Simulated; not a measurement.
# S2Sn2F2, a composed functional: a self-consistent calculation at fixed positions

Program: an electronic-structure code (development build), plane waves with its own PAW datasets. The cell is a known structure type with other elements put in, then strained and with its atoms displaced. It was generated, and needn't be a real material.

## Input

Lengths are in Å, energies in eV and positions fractional. Keys for the starting density, mixing and convergence are left out.

```yaml
crystal:
  lattice:
    - [3.94669, -0.014748, 0.021667]
    - [-1.986117, 3.381703, -0.042874]
    - [-1.932848, 1.055732, 8.101849]
  atoms:
    - { symbol: S, position: [0.363995, 0.625365, 0.158902] }
    - { symbol: S, position: [0.606686, 0.373424, 0.831534] }
    - { symbol: Sn, position: [0.530233, 0.511557, 0.489832] }
    - { symbol: F, position: [0.169456, 0.80474, 0.506024] }
    - { symbol: F, position: [0.825234, 0.158433, 0.491967] }
    - { symbol: Sn, position: [0.031822, 0.002491, 0.00029] }
kpoints:
  mp_grid: { grid: [5, 5, 3], shift: [0.0, 0.0, 0.0] }
magnetization:
  spin_polarized: false
scf:
  occupations: { method: fermi_dirac }
  lower_state_search: "off"
hamiltonian:
  pseudopotentials: { kind: paw }
  xc: { exchange: { rpw86: 0.5, slater: 0.5 }, correlation: lyp }
basis:
  ecutwfc: 420
```

## Result

- Free energy: -15262.4646 eV per cell, -2543.7441 eV per atom (its zero depends on the PAW datasets)
- Energy extrapolated to zero smearing: -15262.4090 eV per cell
- Valence electrons: 54
- k-points at the start of the run: 38
- Spin: not polarised

Electrons near each atom are the smooth valence density's integral over a sphere (radii in Å: S 1.32, Sn 1.40, F 0.96). The spheres may overlap, only waves up to 11 Å⁻¹ are summed, and the values aren't ionic charges.

| Atom | Electrons |
|---|---|
| S 1 | 5.36 |
| S 2 | 5.30 |
| Sn 3 | 12.17 |
| F 4 | 6.73 |
| F 5 | 6.73 |
| Sn 6 | 12.27 |

Long-wave Fourier components of the smooth valence density, as its integral over the cell times exp(-iG·r), in electrons:

| h k l | d, Å | Re | Im |
|---|---|---|---|
| 0 0 1 | 8.122 | -8.01 | -0.73 |
| 0 0 2 | 4.061 | 28.5 | 1.17 |
| 1 -1 -1 | 3.376 | 0.96 | -0.99 |
| 1 0 0 | 3.363 | 0.94 | -0.45 |
| 0 1 0 | 3.350 | 0.76 | 1.06 |
| 1 -1 0 | 3.307 | 10.7 | -1.90 |
| 1 0 -1 | 3.271 | 12.4 | -3.79 |
| 0 1 1 | 3.236 | 13.2 | -0.80 |
| 0 1 -1 | 2.975 | 6.60 | -1.54 |
| 1 0 1 | 2.966 | 6.21 | -3.30 |
| 1 -1 -2 | 2.957 | 5.58 | -2.92 |
| 1 -1 1 | 2.823 | 10.5 | -1.12 |
| 1 0 -2 | 2.786 | 10.3 | 1.06 |
| 0 1 2 | 2.750 | 9.68 | 0.37 |

This state isn't known to be the ground state.
